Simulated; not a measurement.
# Al2S8P2, a composed functional: a self-consistent calculation at fixed positions

Program: an electronic-structure code (development build), plane waves with its own PAW datasets. The cell is strained, with displaced atoms. It was generated, and needn't be a real material.

## Input

Lengths are in Å, energies in eV and positions fractional. Keys for the starting density, mixing and convergence are left out.

```yaml
crystal:
  lattice:
    - [5.455849, 0.016975, 0.009723]
    - [0.017156, 5.538617, -0.004788]
    - [0.015685, -0.007642, 8.776821]
  atoms:
    - { symbol: Al, position: [0.457645, 0.978165, 0.509307] }
    - { symbol: S, position: [0.19158, 0.266619, 0.12805] }
    - { symbol: S, position: [0.840688, 0.744143, 0.120867] }
    - { symbol: S, position: [0.197457, 0.724438, 0.847074] }
    - { symbol: S, position: [0.8229, 0.223795, 0.892079] }
    - { symbol: Al, position: [0.026105, 0.013345, 0.9773] }
    - { symbol: S, position: [0.737118, 0.760979, 0.609218] }
    - { symbol: S, position: [0.249372, 0.212607, 0.633331] }
    - { symbol: S, position: [0.792685, 0.225932, 0.373292] }
    - { symbol: S, position: [0.220376, 0.803825, 0.372244] }
    - { symbol: P, position: [0.029291, 0.53001, 0.019792] }
    - { symbol: P, position: [0.967515, 0.014688, 0.514686] }
kpoints:
  mp_grid: { grid: [4, 3, 2], shift: [0.0, 0.0, 0.0] }
magnetization:
  spin_polarized: false
scf:
  occupations: { method: fermi_dirac }
  lower_state_search: "off"
hamiltonian:
  pseudopotentials: { kind: paw }
  xc: { exchange: pbe, correlation: lda }
basis:
  ecutwfc: 420
```

## Result

- Free energy: -9994.9881 eV per cell, -832.9157 eV per atom (its zero depends on the PAW datasets)
- Energy extrapolated to zero smearing: -9994.9881 eV per cell
- Valence electrons: 64
- k-points at the start of the run: 14
- Spin: not polarised

Electrons near each atom are the smooth valence density's integral over a sphere (radii in Å: Al 1.40, S 1.32, P 1.39). The spheres may overlap, only waves up to 11 Å⁻¹ are summed, and the values aren't ionic charges.

| Atom | Electrons |
|---|---|
| Al 1 | 3.18 |
| S 2 | 5.74 |
| S 3 | 5.88 |
| S 4 | 5.56 |
| S 5 | 5.72 |
| Al 6 | 3.74 |
| S 7 | 5.56 |
| S 8 | 5.55 |
| S 9 | 5.55 |
| S 10 | 5.58 |
| P 11 | 5.95 |
| P 12 | 5.47 |

Long-wave Fourier components of the smooth valence density, as the integral over the cell of the density times exp(-iG·r), in electrons:

| h k l | d, Å | Re | Im |
|---|---|---|---|
| 0 0 1 | 8.777 | -0.37 | 0.27 |
| 0 1 0 | 5.538 | 6.63 | 0.19 |
| 1 0 0 | 5.456 | 16.5 | -1.41 |
| 0 1 -1 | 4.688 | -8.14 | -1.39 |
| 0 1 1 | 4.680 | -9.27 | 0.09 |
| 1 0 1 | 4.641 | 7.46 | -2.73 |
| 1 0 -1 | 4.626 | 5.97 | 1.11 |
| 0 0 2 | 4.388 | 8.27 | -0.96 |
| 1 1 0 | 3.899 | 0.32 | 0.22 |
| 1 -1 0 | 3.875 | 0.17 | 1.04 |
| 1 1 1 | 3.565 | -2.53 | 2.73 |
| 1 1 -1 | 3.561 | -2.52 | 2.73 |
| 1 -1 1 | 3.550 | -4.15 | 1.46 |
| 1 -1 -1 | 3.540 | -2.07 | -0.17 |

This state isn't known to be the ground state.
